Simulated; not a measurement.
# Zn2Zr, LDA: a self-consistent calculation at fixed positions

Program: an electronic-structure code (development build), plane waves with its own PAW datasets. The cell is a known structure type with other elements put in, at an estimated volume. It was generated, and needn't be a real material.

## Input

Lengths are in Å, energies in eV and positions fractional. Keys for the starting density, mixing and convergence are left out.

```yaml
crystal:
  lattice:
    - [0.0, 2.785969, 2.785969]
    - [2.785969, 0.0, 2.785969]
    - [2.785969, 2.785969, 0.0]
  atoms:
    - { symbol: Zn, position: [0.25, 0.25, 0.25] }
    - { symbol: Zn, position: [0.75, 0.75, 0.75] }
    - { symbol: Zr, position: [0.0, 0.0, 0.0] }
kpoints:
  mp_grid: { grid: [6, 6, 6], shift: [0.0, 0.0, 0.0] }
magnetization:
  spin_polarized: false
scf:
  occupations: { method: fermi_dirac }
  lower_state_search: "off"
hamiltonian:
  pseudopotentials: { kind: paw }
  xc: lda
basis:
  ecutwfc: 420
```

## Result

- Free energy: -10567.2671 eV per cell, -3522.4224 eV per atom (its zero depends on the PAW datasets)
- Energy extrapolated to zero smearing: -10567.2397 eV per cell
- Valence electrons: 36
- k-points at the start of the run: 16
- Spin: not polarised

Electrons near each atom are the smooth valence density's integral over a sphere (radii in Å: Zn 1.40, Zr 1.40). The spheres may overlap, only waves up to 11 Å⁻¹ are summed, and the values aren't ionic charges.

| Atom | Electrons |
|---|---|
| Zn 1 | 12.01 |
| Zn 2 | 12.01 |
| Zr 3 | 10.81 |

Long-wave Fourier components of the smooth valence density, as the integral over the cell of the density times exp(-iG·r), in electrons:

| h k l | d, Å | Re | Im |
|---|---|---|---|
| 0 1 0 | 3.217 | 6.43 | 0.00 |
| 1 0 0 | 3.217 | 6.43 | 0.00 |
| 1 1 1 | 3.217 | 6.43 | 0.00 |
| 0 0 1 | 3.217 | 6.43 | 0.00 |
| 0 1 1 | 2.786 | -10.7 | 0.00 |
| 1 0 1 | 2.786 | -10.7 | 0.00 |
| 1 1 0 | 2.786 | -10.7 | 0.00 |
| 1 -1 0 | 1.970 | 15.5 | 0.00 |
| 0 1 -1 | 1.970 | 15.5 | 0.00 |
| 1 0 -1 | 1.970 | 15.5 | 0.00 |
| 1 2 1 | 1.970 | 15.5 | 0.00 |
| 2 1 1 | 1.970 | 15.5 | 0.00 |
| 1 1 2 | 1.970 | 15.5 | 0.00 |
| 1 -1 1 | 1.680 | 2.03 | 0.00 |

This state isn't known to be the ground state.
